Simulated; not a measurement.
# CdGa3Se, r2SCAN: a self-consistent calculation at fixed positions

Program: an electronic-structure code (development build), plane waves with its own PAW datasets. The cell is a known structure type with other elements put in, then strained and with its atoms displaced. It was generated, and needn't be a real material.

## Input

Lengths are in Å, energies in eV and positions fractional. Keys for the starting density, mixing and convergence are left out.

```yaml
crystal:
  lattice:
    - [4.527643, 0.002165, 0.01632]
    - [0.002165, 4.45685, 0.04394]
    - [0.01632, 0.04394, 4.509998]
  atoms:
    - { symbol: Cd, position: [0.966209, 0.977864, 0.000967] }
    - { symbol: Ga, position: [0.015438, 0.567869, 0.502747] }
    - { symbol: Ga, position: [0.526576, 0.959109, 0.498942] }
    - { symbol: Ga, position: [0.503431, 0.482397, 0.029133] }
    - { symbol: Se, position: [0.534341, 0.464726, 0.471091] }
kpoints:
  mp_grid: { grid: [4, 4, 4], shift: [0.0, 0.0, 0.0] }
magnetization:
  spin_polarized: false
scf:
  occupations: { method: tetrahedron }
  lower_state_search: "off"
hamiltonian:
  pseudopotentials: { kind: paw }
  xc: r2scan
basis:
  ecutwfc: 500
```

## Result

- Free energy: -25111.4440 eV per cell, -5022.2888 eV per atom (its zero depends on the PAW datasets)
- Valence electrons: 75
- k-points at the start of the run: 36
- Spin: not polarised

Electrons near each atom are the smooth valence density's integral over a sphere (radii in Å: Cd 1.40, Ga 1.40, Se 1.40). The spheres may overlap, only waves up to 11 Å⁻¹ are summed, and the values aren't ionic charges.

| Atom | Electrons |
|---|---|
| Cd 1 | 18.70 |
| Ga 2 | 12.28 |
| Ga 3 | 12.41 |
| Ga 4 | 12.56 |
| Se 5 | 16.14 |

Long-wave Fourier components of the smooth valence density, as its integral over the cell times exp(-iG·r), in electrons:

| h k l | d, Å | Re | Im |
|---|---|---|---|
| 1 0 0 | 4.528 | -7.50 | 7.29 |
| 0 0 1 | 4.509 | -7.48 | -4.32 |
| 0 1 0 | 4.456 | -6.65 | 5.42 |
| 1 0 1 | 3.207 | 15.8 | 3.96 |
| 0 1 1 | 3.201 | 14.4 | 0.48 |
| 1 0 -1 | 3.183 | 14.7 | -3.71 |
| 1 1 0 | 3.177 | 16.3 | 9.60 |
| 1 -1 0 | 3.175 | 16.0 | -4.17 |
| 0 1 -1 | 3.139 | 15.5 | -6.24 |
| 1 1 1 | 2.621 | 25.5 | -2.05 |
| 1 -1 -1 | 2.607 | 27.8 | 6.53 |
| 1 -1 1 | 2.585 | 25.8 | -0.09 |
| 1 1 -1 | 2.574 | 25.0 | 4.84 |
| 2 0 0 | 2.264 | 40.0 | -3.65 |

This state isn't known to be the ground state.
